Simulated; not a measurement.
# Bi2Pb2Se2S3, PBE: a self-consistent calculation at fixed positions

Program: an electronic-structure code (development build), plane waves with its own PAW datasets. The cell is a known structure type with other elements put in, at an estimated volume. It was generated, and needn't be a real material.

## Input

Lengths are in Å, energies in eV and positions fractional. Keys for the starting density, mixing and convergence are left out.

```yaml
crystal:
  lattice:
    - [2.083749, 3.609156, 0.0]
    - [-2.083749, 3.609156, 0.0]
    - [0.0, 0.0, 16.583446]
  atoms:
    - { symbol: Bi, position: [0.0, 0.0, 0.19477] }
    - { symbol: Bi, position: [0.0, 0.0, 0.80523] }
    - { symbol: Pb, position: [0.33333, 0.33334, 0.60123] }
    - { symbol: Pb, position: [0.66667, 0.66666, 0.39877] }
    - { symbol: Se, position: [0.33333, 0.33334, 0.9106] }
    - { symbol: Se, position: [0.66667, 0.66666, 0.0894] }
    - { symbol: S, position: [0.33333, 0.33334, 0.29817] }
    - { symbol: S, position: [0.66667, 0.66666, 0.70183] }
    - { symbol: S, position: [0.0, 0.0, 0.5] }
kpoints:
  mp_grid: { grid: [5, 5, 1], shift: [0.0, 0.0, 0.0] }
magnetization:
  spin_polarized: false
scf:
  occupations: { method: fermi_dirac }
  lower_state_search: "off"
hamiltonian:
  pseudopotentials: { kind: paw }
  xc: pbe
basis:
  ecutwfc: 420
```

## Result

- Free energy: -62254.0890 eV per cell, -6917.1210 eV per atom (its zero depends on the PAW datasets)
- Energy extrapolated to zero smearing: -62254.0842 eV per cell
- Valence electrons: 108
- k-points at the start of the run: 5
- Spin: not polarised

Electrons near each atom are the smooth valence density's integral over a sphere (radii in Å: Bi 1.40, Pb 1.40, Se 1.40, S 1.32). The spheres may overlap, only waves up to 11 Å⁻¹ are summed, and the values aren't ionic charges.

| Atom | Electrons |
|---|---|
| Bi 1 | 12.60 |
| Bi 2 | 12.60 |
| Pb 3 | 11.90 |
| Pb 4 | 11.90 |
| Se 5 | 14.80 |
| Se 6 | 14.80 |
| S 7 | 5.28 |
| S 8 | 5.28 |
| S 9 | 5.27 |

Long-wave Fourier components of the smooth valence density, as its integral over the cell times exp(-iG·r), in electrons:

| h k l | d, Å | Re | Im |
|---|---|---|---|
| 0 0 1 | 16.583 | 5.39 | 0.00 |
| 0 0 2 | 8.292 | -3.68 | 0.00 |
| 0 0 3 | 5.528 | -13.7 | 0.00 |
| 0 0 4 | 4.146 | -21.7 | 0.00 |
| 0 1 0 | 3.609 | -2.28 | 0.00 |
| 1 0 0 | 3.609 | -2.28 | 0.00 |
| 1 1 0 | 3.609 | -2.28 | 0.00 |
| 0 1 1 | 3.527 | 15.0 | 0.00 |
| 0 1 -1 | 3.527 | -13.7 | 0.00 |
| 1 1 1 | 3.527 | -13.7 | 0.00 |
| 1 1 -1 | 3.527 | 15.0 | 0.00 |
| 1 0 1 | 3.527 | 15.0 | 0.00 |
| 1 0 -1 | 3.527 | -13.7 | 0.00 |
| 0 0 5 | 3.317 | 2.27 | 0.00 |

This state isn't known to be the ground state.
